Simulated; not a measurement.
# OsTi, PBE: a self-consistent calculation at fixed positions

Program: an electronic-structure code (development build), plane waves with its own PAW datasets. The cell is strained, with displaced atoms. It was generated, and needn't be a real material.

## Input

Lengths are in Å, energies in eV and positions fractional. Keys for the starting density, mixing and convergence are left out.

```yaml
crystal:
  lattice:
    - [3.184617, -0.019965, 0.130091]
    - [-0.019965, 3.113201, 0.041889]
    - [0.130091, 0.041889, 3.025696]
  atoms:
    - { symbol: Os, position: [0.972756, 0.055487, 0.015182] }
    - { symbol: Ti, position: [0.515344, 0.467109, 0.469604] }
kpoints:
  mp_grid: { grid: [6, 6, 6], shift: [0.0, 0.0, 0.5] }
magnetization:
  spin_polarized: false
scf:
  occupations: { method: fermi_dirac, width: 0.0356 }
  lower_state_search: "off"
hamiltonian:
  pseudopotentials: { kind: paw }
  xc: pbe
basis:
  ecutwfc: 420
```

## Result

- Free energy: -13885.0549 eV per cell, -6942.5275 eV per atom (its zero depends on the PAW datasets)
- Energy extrapolated to zero smearing: -13885.0533 eV per cell
- Valence electrons: 28
- k-points at the start of the run: 108
- Spin: not polarised

Electrons near each atom are the smooth valence density's integral over a sphere (radii in Å: Os 1.40, Ti 1.40). The spheres may overlap, only waves up to 11 Å⁻¹ are summed, and the values aren't ionic charges.

| Atom | Electrons |
|---|---|
| Os 1 | 15.02 |
| Ti 2 | 11.45 |

Long-wave Fourier components of the smooth valence density, as its integral over the cell times exp(-iG·r), in electrons:

| h k l | d, Å | Re | Im |
|---|---|---|---|
| 1 0 0 | 3.176 | 1.89 | 2.42 |
| 0 1 0 | 3.112 | 1.49 | -4.83 |
| 0 0 1 | 3.017 | 1.88 | -2.30 |
| 1 0 1 | 2.285 | 12.0 | 1.02 |
| 1 -1 0 | 2.239 | 10.6 | 1.43 |
| 1 1 0 | 2.207 | 11.3 | -0.47 |
| 0 1 1 | 2.197 | 10.3 | -0.50 |
| 0 1 -1 | 2.136 | 10.7 | -1.35 |
| 1 0 -1 | 2.101 | 10.2 | 0.03 |
| 1 1 1 | 1.852 | 0.05 | -2.45 |
| 1 -1 1 | 1.833 | -0.37 | 2.22 |
| 1 -1 -1 | 1.765 | -0.34 | 4.10 |
| 1 1 -1 | 1.718 | -0.19 | 0.02 |
| 2 0 0 | 1.588 | 6.06 | 0.36 |

This state isn't known to be the ground state.
